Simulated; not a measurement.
# Th2C4, PBE: a self-consistent calculation at fixed positions

Program: an electronic-structure code (development build), plane waves with its own PAW datasets. The cell is disordered. It was generated, and needn't be a real material.

## Input

Lengths are in Å, energies in eV and positions fractional. Keys for the starting density, mixing and convergence are left out.

```yaml
crystal:
  lattice:
    - [4.569508, 0.928931, 0.082204]
    - [-0.103482, 4.362967, 0.058814]
    - [0.079747, -1.521038, 4.381217]
  atoms:
    - { symbol: Th, position: [0.641105, 0.427776, 0.833664] }
    - { symbol: Th, position: [0.250789, 0.154007, 0.242017] }
    - { symbol: C, position: [0.762043, 0.852332, 0.478189] }
    - { symbol: C, position: [0.460732, 0.663286, 0.398233] }
    - { symbol: C, position: [0.783754, 0.953275, 0.146257] }
    - { symbol: C, position: [0.972014, 0.878537, 0.796371] }
kpoints:
  mp_grid: { grid: [4, 5, 4], shift: [0.5, 0.0, 0.5] }
magnetization:
  spin_polarized: false
scf:
  occupations: { method: fermi_dirac }
  lower_state_search: "off"
hamiltonian:
  pseudopotentials: { kind: paw }
  xc: pbe
basis:
  ecutwfc: 420
```

## Result

- Free energy: -27465.7803 eV per cell, -4577.6300 eV per atom (its zero depends on the PAW datasets)
- Energy extrapolated to zero smearing: -27465.7344 eV per cell
- Valence electrons: 40
- k-points at the start of the run: 40
- Spin: not polarised

Electrons near each atom are the smooth valence density's integral over a sphere (radii in Å: Th 1.40, C 1.06). The spheres may overlap, only waves up to 11 Å⁻¹ are summed, and the values aren't ionic charges.

| Atom | Electrons |
|---|---|
| Th 1 | 8.78 |
| Th 2 | 8.81 |
| C 3 | 3.82 |
| C 4 | 3.78 |
| C 5 | 3.89 |
| C 6 | 3.71 |

Long-wave Fourier components of the smooth valence density, as the integral over the cell of the density times exp(-iG·r), in electrons:

| h k l | d, Å | Re | Im |
|---|---|---|---|
| 1 0 0 | 4.589 | -3.73 | 4.36 |
| 0 0 1 | 4.400 | 1.02 | -2.79 |
| 0 1 0 | 4.078 | 3.19 | -0.02 |
| 0 1 -1 | 3.611 | 1.42 | 2.32 |
| 1 1 0 | 3.354 | 1.94 | -0.14 |
| 1 0 1 | 3.217 | -4.34 | 2.45 |
| 1 0 -1 | 3.137 | 7.00 | 0.00 |
| 1 1 -1 | 3.043 | 3.69 | -6.24 |
| 1 -1 0 | 2.813 | 8.71 | -1.24 |
| 1 -1 1 | 2.669 | 4.14 | -5.04 |
| 0 1 1 | 2.609 | -0.72 | -6.33 |
| 1 1 1 | 2.403 | 0.44 | 4.76 |
| 2 0 0 | 2.295 | -2.36 | 0.15 |
| 0 1 -2 | 2.256 | 0.27 | 5.36 |

This state isn't known to be the ground state.
